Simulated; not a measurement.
# Sr2Mo2O8, RPBE: a self-consistent calculation at fixed positions

Program: an electronic-structure code (development build), plane waves with its own PAW datasets. The cell matches entry 1533564 of the Crystallography Open Database, at 0.962 times its volume per atom.

## Input

Lengths are in Å, energies in eV and positions fractional. Keys for the starting density, mixing and convergence are left out.

```yaml
crystal:
  lattice:
    - [-2.660199, 2.660199, 5.93316625]
    - [2.660199, -2.660199, 5.93316625]
    - [2.660199, 2.660199, -5.93316625]
  atoms:
    - { symbol: Sr, position: [0.875, 0.625, 0.25] }
    - { symbol: Sr, position: [0.125, 0.375, 0.75] }
    - { symbol: Mo, position: [0.375, 0.125, 0.25] }
    - { symbol: Mo, position: [0.625, 0.875, 0.75] }
    - { symbol: O, position: [0.1579, 0.2806, 0.3519] }
    - { symbol: O, position: [0.7806, 0.9287, 0.1227] }
    - { symbol: O, position: [0.4287, 0.806, 0.1481] }
    - { symbol: O, position: [0.306, 0.6579, 0.3773] }
    - { symbol: O, position: [0.8421, 0.7194, 0.6481] }
    - { symbol: O, position: [0.2194, 0.0713, 0.8773] }
    - { symbol: O, position: [0.5713, 0.194, 0.8519] }
    - { symbol: O, position: [0.694, 0.3421, 0.6227] }
kpoints:
  mp_grid: { grid: [4, 4, 5], shift: [0.0, 0.0, 0.5] }
magnetization:
  spin_polarized: false
scf:
  occupations: { method: fermi_dirac, width: 0.0255 }
  lower_state_search: "off"
hamiltonian:
  pseudopotentials: { kind: paw }
  xc: rpbe
basis:
  ecutwfc: 420
```

## Result

- Free energy: -21592.3393 eV per cell, -1799.3616 eV per atom (its zero depends on the PAW datasets)
- Energy extrapolated to zero smearing: -21592.3393 eV per cell
- Valence electrons: 96
- k-points at the start of the run: 42
- Spin: not polarised

Electrons near each atom are the smooth valence density's integral over a sphere (radii in Å: Sr 1.40, Mo 1.40, O 0.95). The spheres may overlap, only waves up to 11 Å⁻¹ are summed, and the values aren't ionic charges.

| Atom | Electrons |
|---|---|
| Sr 1 | 8.08 |
| Sr 2 | 8.08 |
| Mo 3 | 14.71 |
| Mo 4 | 14.71 |
| O 5 | 5.80 |
| O 6 | 5.80 |
| O 7 | 5.80 |
| O 8 | 5.80 |
| O 9 | 5.80 |
| O 10 | 5.80 |
| O 11 | 5.80 |
| O 12 | 5.80 |

Long-wave Fourier components of the smooth valence density, as its integral over the cell times exp(-iG·r), in electrons:

| h k l | d, Å | Re | Im |
|---|---|---|---|
| 0 1 0 | 4.855 | 10.5 | 0.00 |
| 0 1 -1 | 4.855 | 10.5 | 0.00 |
| 1 0 0 | 4.855 | -10.5 | 0.00 |
| 1 0 -1 | 4.855 | 10.5 | 0.00 |
| 0 2 -1 | 3.177 | 26.8 | 0.00 |
| 1 1 0 | 3.177 | -26.8 | 0.00 |
| 1 1 -2 | 3.177 | 26.8 | 0.00 |
| 2 0 -1 | 3.177 | -26.8 | 0.00 |
| 1 2 -2 | 3.174 | 12.1 | 0.00 |
| 1 2 -1 | 3.174 | -12.1 | 0.00 |
| 2 1 -2 | 3.174 | -12.1 | 0.00 |
| 2 1 -1 | 3.174 | -12.1 | 0.00 |
| 2 2 -2 | 2.967 | -7.51 | 0.00 |
| 1 -1 1 | 2.660 | -2.79 | 0.00 |

This state isn't known to be the ground state.
